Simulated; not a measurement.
# CH4, a composed functional: a self-consistent calculation at fixed positions

Program: an electronic-structure code (development build), plane waves with its own PAW datasets. The system is an isolated atom, molecule or cluster in a periodic box.

## Input

Lengths are in Å, energies in eV and positions fractional. Keys for the starting density, mixing and convergence are left out.

```yaml
crystal:
  lattice:
    - [9.516679, 0.0, 0.0]
    - [0.0, 9.639835, 0.0]
    - [0.0, 0.0, 9.469422]
  atoms:
    - { symbol: C, position: [0.530827998, 0.498442129, 0.528539407] }
    - { symbol: H, position: [0.56913974, 0.585254778, 0.577790957] }
    - { symbol: H, position: [0.579887504, 0.414745222, 0.567913055] }
    - { symbol: H, position: [0.420112496, 0.505893386, 0.554596821] }
    - { symbol: H, position: [0.558780373, 0.516887524, 0.422209043] }
kpoints:
  mp_grid: { grid: [1, 1, 1], shift: [0.0, 0.0, 0.0] }
magnetization:
  spin_polarized: false
scf:
  occupations: { method: gaussian, width: 0.0408 }
  lower_state_search: "off"
hamiltonian:
  pseudopotentials: { kind: paw }
  xc: { exchange: slater, correlation: lda }
basis:
  ecutwfc: 420
```

## Result

- Free energy: -305.7824 eV per cell, -61.1565 eV per atom (its zero depends on the PAW datasets)
- Energy extrapolated to zero smearing: -305.7824 eV per cell
- Valence electrons: 8
- k-points at the start of the run: 1
- Spin: not polarised

Electrons near each atom are the smooth valence density's integral over a sphere (radii in Å: C 1.06, H 0.66). The spheres may overlap, only waves up to 11 Å⁻¹ are summed, and the values aren't ionic charges.

| Atom | Electrons |
|---|---|
| C 1 | 4.81 |
| H 2 | 0.95 |
| H 3 | 0.97 |
| H 4 | 0.86 |
| H 5 | 0.90 |

Long-wave Fourier components of the smooth valence density, as its integral over the cell times exp(-iG·r), in electrons:

| h k l | d, Å | Re | Im |
|---|---|---|---|
| 0 1 0 | 9.640 | -7.37 | 0.08 |
| 1 0 0 | 9.517 | -7.18 | 1.47 |
| 0 0 1 | 9.469 | -7.20 | 1.38 |
| 1 1 0 | 6.772 | 6.63 | -1.38 |
| 1 -1 0 | 6.772 | 6.62 | -1.21 |
| 0 1 1 | 6.755 | 6.66 | -1.28 |
| 0 1 -1 | 6.755 | 6.64 | 1.16 |
| 1 0 1 | 6.713 | 6.28 | -2.52 |
| 1 0 -1 | 6.713 | 6.68 | -0.08 |
| 1 1 1 | 5.509 | -5.85 | 2.30 |
| 1 1 -1 | 5.509 | -6.15 | 0.12 |
| 1 -1 1 | 5.509 | -5.82 | 2.15 |
| 1 -1 -1 | 5.509 | -6.13 | 0.03 |
| 0 2 0 | 4.820 | 5.78 | -0.15 |

This state isn't known to be the ground state.
